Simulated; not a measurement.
# Hf4Pb8, PBE: a self-consistent calculation at fixed positions

Program: an electronic-structure code (development build), plane waves with its own PAW datasets. The cell is a known structure type with other elements put in, then strained and with its atoms displaced. It was generated, and needn't be a real material.

## Input

Lengths are in Å, energies in eV and positions fractional. Keys for the starting density, mixing and convergence are left out.

```yaml
crystal:
  lattice:
    - [6.079403, 0.004162, 0.018865]
    - [-3.036097, 5.262706, -0.074138]
    - [0.031019, -0.12285, 10.124576]
  atoms:
    - { symbol: Hf, position: [0.305293, 0.677644, 0.084982] }
    - { symbol: Hf, position: [0.592842, 0.343243, 0.561888] }
    - { symbol: Hf, position: [0.310071, 0.683732, 0.444056] }
    - { symbol: Hf, position: [0.655348, 0.311359, 0.953366] }
    - { symbol: Pb, position: [0.767118, 0.603432, 0.301483] }
    - { symbol: Pb, position: [0.179769, 0.818787, 0.761008] }
    - { symbol: Pb, position: [0.359187, 0.159184, 0.249188] }
    - { symbol: Pb, position: [0.10041, 0.301261, 0.756679] }
    - { symbol: Pb, position: [0.792379, 0.102706, 0.252653] }
    - { symbol: Pb, position: [0.631067, 0.836019, 0.715047] }
    - { symbol: Pb, position: [0.998844, 0.990474, 0.988673] }
    - { symbol: Pb, position: [0.085718, 0.012253, 0.527855] }
kpoints:
  mp_grid: { grid: [4, 4, 2], shift: [0.5, 0.0, 0.0] }
magnetization:
  spin_polarized: false
scf:
  occupations: { method: gaussian, width: 0.0264 }
  lower_state_search: "off"
hamiltonian:
  pseudopotentials: { kind: paw }
  xc: pbe
basis:
  ecutwfc: 420
```

## Result

- Free energy: -158126.7726 eV per cell, -13177.2311 eV per atom (its zero depends on the PAW datasets)
- Energy extrapolated to zero smearing: -158126.7711 eV per cell
- Valence electrons: 216
- k-points at the start of the run: 16
- Spin: not polarised

Electrons near each atom are the smooth valence density's integral over a sphere (radii in Å: Hf 1.40, Pb 1.40). The spheres may overlap, only waves up to 11 Å⁻¹ are summed, and the values aren't ionic charges.

| Atom | Electrons |
|---|---|
| Hf 1 | 23.61 |
| Hf 2 | 23.80 |
| Hf 3 | 23.69 |
| Hf 4 | 23.60 |
| Pb 5 | 12.22 |
| Pb 6 | 12.25 |
| Pb 7 | 12.24 |
| Pb 8 | 12.22 |
| Pb 9 | 12.14 |
| Pb 10 | 12.20 |
| Pb 11 | 12.10 |
| Pb 12 | 12.31 |

Long-wave Fourier components of the smooth valence density, as its integral over the cell times exp(-iG·r), in electrons:

| h k l | d, Å | Re | Im |
|---|---|---|---|
| 0 0 1 | 10.122 | -6.71 | -1.09 |
| 1 0 0 | 5.268 | -23.1 | -11.8 |
| 0 1 0 | 5.264 | -4.43 | 0.79 |
| 1 -1 0 | 5.261 | -18.0 | -11.5 |
| 0 0 2 | 5.061 | 20.5 | -5.94 |
| 0 1 -1 | 4.717 | -6.73 | -10.3 |
| 1 -1 1 | 4.702 | -5.02 | 12.7 |
| 1 0 -1 | 4.686 | 15.4 | -0.55 |
| 1 0 1 | 4.660 | 3.85 | 14.0 |
| 1 -1 -1 | 4.635 | -18.3 | -0.52 |
| 0 1 1 | 4.624 | 16.7 | -2.82 |
| 0 1 -2 | 3.694 | -19.6 | -0.93 |
| 1 -1 2 | 3.680 | -6.39 | -20.9 |
| 1 0 -2 | 3.662 | -7.42 | -16.8 |

This state isn't known to be the ground state.
